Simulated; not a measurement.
# Eu2O4, PBEsol with spin-orbit coupling: a self-consistent calculation at fixed positions

Program: an electronic-structure code (development build), plane waves with its own PAW datasets. The cell is a known structure type with other elements put in, at an estimated volume. It was generated, and needn't be a real material.

## Input

Lengths are in Å, energies in eV and positions fractional. Keys for the starting density, mixing and convergence are left out.

```yaml
crystal:
  lattice:
    - [0.0, 5.589324, 5.589324]
    - [2.794662, 0.0, 2.794662]
    - [2.794662, 2.794662, 0.0]
  atoms:
    - { symbol: Eu, position: [0.0, 0.0, 0.0], spin: 7, spin_axis: [0.97035, -0.23285, 0.06475] }
    - { symbol: Eu, position: [0.5, 0.0, 0.0], spin: 7, spin_axis: [0.97035, -0.23285, 0.06475] }
    - { symbol: O, position: [0.125, 0.25, 0.25] }
    - { symbol: O, position: [0.625, 0.25, 0.25] }
    - { symbol: O, position: [0.375, 0.75, 0.75] }
    - { symbol: O, position: [0.875, 0.75, 0.75] }
kpoints:
  mp_grid: { grid: [3, 6, 6], shift: [0.5, 0.0, 0.0] }
magnetization:
  noncollinear: true
  spin_orbit: true
scf:
  occupations: { method: fermi_dirac }
hamiltonian:
  pseudopotentials: { kind: paw_fr }
  xc: pbesol
basis:
  ecutwfc: 420
```

## Result

- Free energy: -19594.9552 eV per cell, -3265.8259 eV per atom (its zero depends on the PAW datasets)
- Energy extrapolated to zero smearing: -19594.8317 eV per cell
- Valence electrons: 58
- k-points at the start of the run: 56
- Spin: spinor wavefunctions
- Total spin moment of the cell: about (9.9, 0.0, -0.2) μB

Electrons near each atom are the smooth valence density's integral over a sphere (radii in Å: Eu 1.40, O 0.95). The spheres may overlap, only waves up to 11 Å⁻¹ are summed, and the values aren't ionic charges. The spin moments are the program's own, under a smooth weight round each atom that overlaps its neighbours', so an atom can show some of a neighbour's spin and they needn't add up to the total.

| Atom | Electrons | Spin moment (x, y, z), μB |
|---|---|---|
| Eu 1 | 14.70 | 5.66, 0.01, -0.10 |
| Eu 2 | 14.70 | 5.66, 0.01, -0.10 |
| O 3 | 5.53 | -0.39, 0.00, 0.01 |
| O 4 | 5.53 | -0.39, 0.00, 0.01 |
| O 5 | 5.53 | -0.39, 0.00, 0.01 |
| O 6 | 5.53 | -0.39, 0.00, 0.01 |

Long-wave Fourier components of the smooth valence density, as its integral over the cell times exp(-iG·r), in electrons:

| h k l | d, Å | Re | Im |
|---|---|---|---|
| 0 0 1 | 3.227 | 20.4 | 0.00 |
| 0 1 0 | 3.227 | 20.4 | 0.00 |
| 2 0 0 | 3.227 | 20.4 | 0.00 |
| 2 1 1 | 3.227 | 20.4 | 0.00 |
| 0 1 1 | 2.795 | 0.84 | 0.00 |
| 2 0 1 | 2.795 | 0.85 | 0.00 |
| 2 1 0 | 2.795 | 0.85 | 0.00 |
| 0 1 -1 | 1.976 | 23.1 | 0.00 |
| 2 0 -1 | 1.976 | 23.1 | 0.00 |
| 2 1 2 | 1.976 | 23.1 | 0.00 |
| 2 -1 0 | 1.976 | 23.1 | 0.00 |
| 2 2 1 | 1.976 | 23.1 | 0.00 |
| 4 1 1 | 1.976 | 23.1 | 0.00 |
| 0 1 2 | 1.685 | 8.38 | 0.00 |

This state isn't known to be the ground state.
